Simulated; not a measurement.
# Pt4F16, PBE: a self-consistent calculation at fixed positions

Program: an electronic-structure code (development build), plane waves with its own PAW datasets. The cell is a slab in vacuum. It was generated, and needn't be a real material.

## Input

Lengths are in Å, energies in eV and positions fractional. Keys for the starting density, mixing and convergence are left out.

```yaml
crystal:
  lattice:
    - [5.673682, 0.0, 0.0]
    - [-1.427882, 5.349422, 0.0]
    - [0.0, 0.0, 15.92842]
  atoms:
    - { symbol: Pt, position: [0.901316, 0.096672, 0.080411] }
    - { symbol: Pt, position: [0.472122, 0.563658, 0.348764] }
    - { symbol: Pt, position: [0.301369, 0.743115, 0.139224] }
    - { symbol: Pt, position: [0.868094, 0.119502, 0.42796] }
    - { symbol: F, position: [0.217236, 0.395606, 0.073314] }
    - { symbol: F, position: [0.800924, 0.83758, 0.355615] }
    - { symbol: F, position: [0.578442, 0.807502, 0.062864] }
    - { symbol: F, position: [0.214495, 0.290703, 0.344234] }
    - { symbol: F, position: [0.098989, 0.821845, 0.060577] }
    - { symbol: F, position: [0.663882, 0.291309, 0.332975] }
    - { symbol: F, position: [0.493556, 0.599166, 0.216326] }
    - { symbol: F, position: [0.116623, 0.035016, 0.48963] }
    - { symbol: F, position: [0.030784, 0.634559, 0.211217] }
    - { symbol: F, position: [0.615967, 0.073857, 0.486518] }
    - { symbol: F, position: [0.398252, 0.058814, 0.201305] }
    - { symbol: F, position: [0.952203, 0.504804, 0.484884] }
    - { symbol: F, position: [0.889779, 0.066625, 0.197393] }
    - { symbol: F, position: [0.483055, 0.496153, 0.459773] }
    - { symbol: F, position: [0.726532, 0.338968, 0.077739] }
    - { symbol: F, position: [0.299131, 0.761268, 0.34931] }
kpoints:
  mp_grid: { grid: [4, 4, 1], shift: [0.0, 0.5, 0.0] }
magnetization:
  spin_polarized: false
scf:
  occupations: { method: fermi_dirac }
  lower_state_search: "off"
hamiltonian:
  pseudopotentials: { kind: paw }
  xc: pbe
basis:
  ecutwfc: 420
```

## Result

- Free energy: -62999.7726 eV per cell, -3149.9886 eV per atom (its zero depends on the PAW datasets)
- Energy extrapolated to zero smearing: -62999.6435 eV per cell
- Valence electrons: 184
- k-points at the start of the run: 8
- Spin: not polarised

Electrons near each atom are the smooth valence density's integral over a sphere (radii in Å: Pt 1.40, F 0.96). The spheres may overlap, only waves up to 11 Å⁻¹ are summed, and the values aren't ionic charges.

| Atom | Electrons |
|---|---|
| Pt 1 | 17.10 |
| Pt 2 | 18.36 |
| Pt 3 | 17.66 |
| Pt 4 | 17.70 |
| F 5 | 6.63 |
| F 6 | 6.72 |
| F 7 | 6.70 |
| F 8 | 6.76 |
| F 9 | 6.78 |
| F 10 | 6.64 |
| F 11 | 6.71 |
| F 12 | 6.64 |
| F 13 | 6.68 |
| F 14 | 6.87 |
| F 15 | 6.61 |
| F 16 | 6.52 |
| F 17 | 6.66 |
| F 18 | 6.71 |
| F 19 | 6.68 |
| F 20 | 6.94 |

Long-wave Fourier components of the smooth valence density, as the integral over the cell of the density times exp(-iG·r), in electrons:

| h k l | d, Å | Re | Im |
|---|---|---|---|
| 0 0 1 | 15.928 | -9.98 | -109 |
| 0 0 2 | 7.964 | 21.2 | -4.67 |
| 1 0 0 | 5.482 | 0.40 | 1.44 |
| 0 1 0 | 5.349 | 7.06 | 3.16 |
| 0 0 3 | 5.309 | -11.6 | -62.5 |
| 1 0 1 | 5.183 | 2.18 | -2.67 |
| 1 0 -1 | 5.183 | 13.3 | -19.4 |
| 0 1 1 | 5.071 | 16.7 | 16.1 |
| 0 1 -1 | 5.071 | -2.55 | 12.3 |
| 1 0 2 | 4.516 | 7.67 | 0.78 |
| 1 0 -2 | 4.516 | 30.6 | 29.6 |
| 1 -1 0 | 4.444 | 0.96 | 38.8 |
| 0 1 2 | 4.441 | 25.0 | -31.0 |
| 0 1 -2 | 4.441 | 3.27 | -2.27 |

This state isn't known to be the ground state.
